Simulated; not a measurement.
# Ge4Pt4Se4, a composed functional: a self-consistent calculation at fixed positions

Program: an electronic-structure code (development build), plane waves with its own PAW datasets. The cell is a slab in vacuum. It was generated, and needn't be a real material.

## Input

Lengths are in Å, energies in eV and positions fractional. Keys for the starting density, mixing and convergence are left out.

```yaml
crystal:
  lattice:
    - [8.373739, 0.0, 0.0]
    - [-0.000765, 6.065379, 0.0]
    - [0.0, 0.0, 20.08602954]
  atoms:
    - { symbol: Ge, position: [0.188204, 0.120084, 0.47261724] }
    - { symbol: Ge, position: [0.557059, 0.861845, 0.4231797] }
    - { symbol: Ge, position: [0.818455, 0.136002, 0.52335235] }
    - { symbol: Ge, position: [0.448619, 0.871283, 0.5768203] }
    - { symbol: Pt, position: [0.814447, 0.741242, 0.47718813] }
    - { symbol: Pt, position: [0.562518, 0.267506, 0.57184042] }
    - { symbol: Pt, position: [0.282852, 0.726465, 0.46980828] }
    - { symbol: Pt, position: [0.068845, 0.250173, 0.57348954] }
    - { symbol: Se, position: [0.422733, 0.35869, 0.47340755] }
    - { symbol: Se, position: [0.065216, 0.613699, 0.52139182] }
    - { symbol: Se, position: [0.813714, 0.373941, 0.42484335] }
    - { symbol: Se, position: [0.684383, 0.626936, 0.57512135] }
kpoints:
  mp_grid: { grid: [2, 3, 1], shift: [0.0, 0.5, 0.0] }
magnetization:
  spin_polarized: false
scf:
  occupations: { method: fermi_dirac, width: 0.0413 }
  lower_state_search: "off"
hamiltonian:
  pseudopotentials: { kind: paw }
  xc: { exchange: rpbe, correlation: pbe }
efield:
  axis: 3
  dipole_correction: true
  amplitude: 0.234
basis:
  ecutwfc: 420
```

## Result

- Free energy: -89248.5051 eV per cell, -7437.3754 eV per atom (its zero depends on the PAW datasets)
- Energy extrapolated to zero smearing: -89248.4800 eV per cell
- Valence electrons: 192
- k-points at the start of the run: 4
- Spin: not polarised

Electrons near each atom are the smooth valence density's integral over a sphere (radii in Å: Ge 1.40, Pt 1.40, Se 1.40). The spheres may overlap, only waves up to 11 Å⁻¹ are summed, and the values aren't ionic charges.

| Atom | Electrons |
|---|---|
| Ge 1 | 12.94 |
| Ge 2 | 12.62 |
| Ge 3 | 13.06 |
| Ge 4 | 12.75 |
| Pt 5 | 17.21 |
| Pt 6 | 17.11 |
| Pt 7 | 17.23 |
| Pt 8 | 16.99 |
| Se 9 | 15.17 |
| Se 10 | 15.46 |
| Se 11 | 15.01 |
| Se 12 | 15.21 |

Long-wave Fourier components of the smooth valence density, as its integral over the cell times exp(-iG·r), in electrons:

| h k l | d, Å | Re | Im |
|---|---|---|---|
| 0 0 1 | 20.086 | -178 | 8.81 |
| 0 0 2 | 10.043 | 141 | -14.2 |
| 1 0 0 | 8.374 | -11.0 | 13.3 |
| 1 0 1 | 7.729 | 7.59 | -12.3 |
| 1 0 -1 | 7.729 | 8.90 | -8.77 |
| 0 0 3 | 6.695 | -91.1 | 14.0 |
| 1 0 2 | 6.431 | 1.25 | 5.61 |
| 1 0 -2 | 6.431 | -2.88 | 0.76 |
| 0 1 0 | 6.065 | -10.9 | -1.27 |
| 0 1 1 | 5.806 | 16.7 | 0.19 |
| 0 1 -1 | 5.806 | 3.74 | 0.47 |
| 1 0 3 | 5.229 | -13.5 | 5.15 |
| 1 0 -3 | 5.229 | -4.27 | 7.59 |
| 0 1 2 | 5.192 | -20.1 | 2.39 |

This state isn't known to be the ground state.
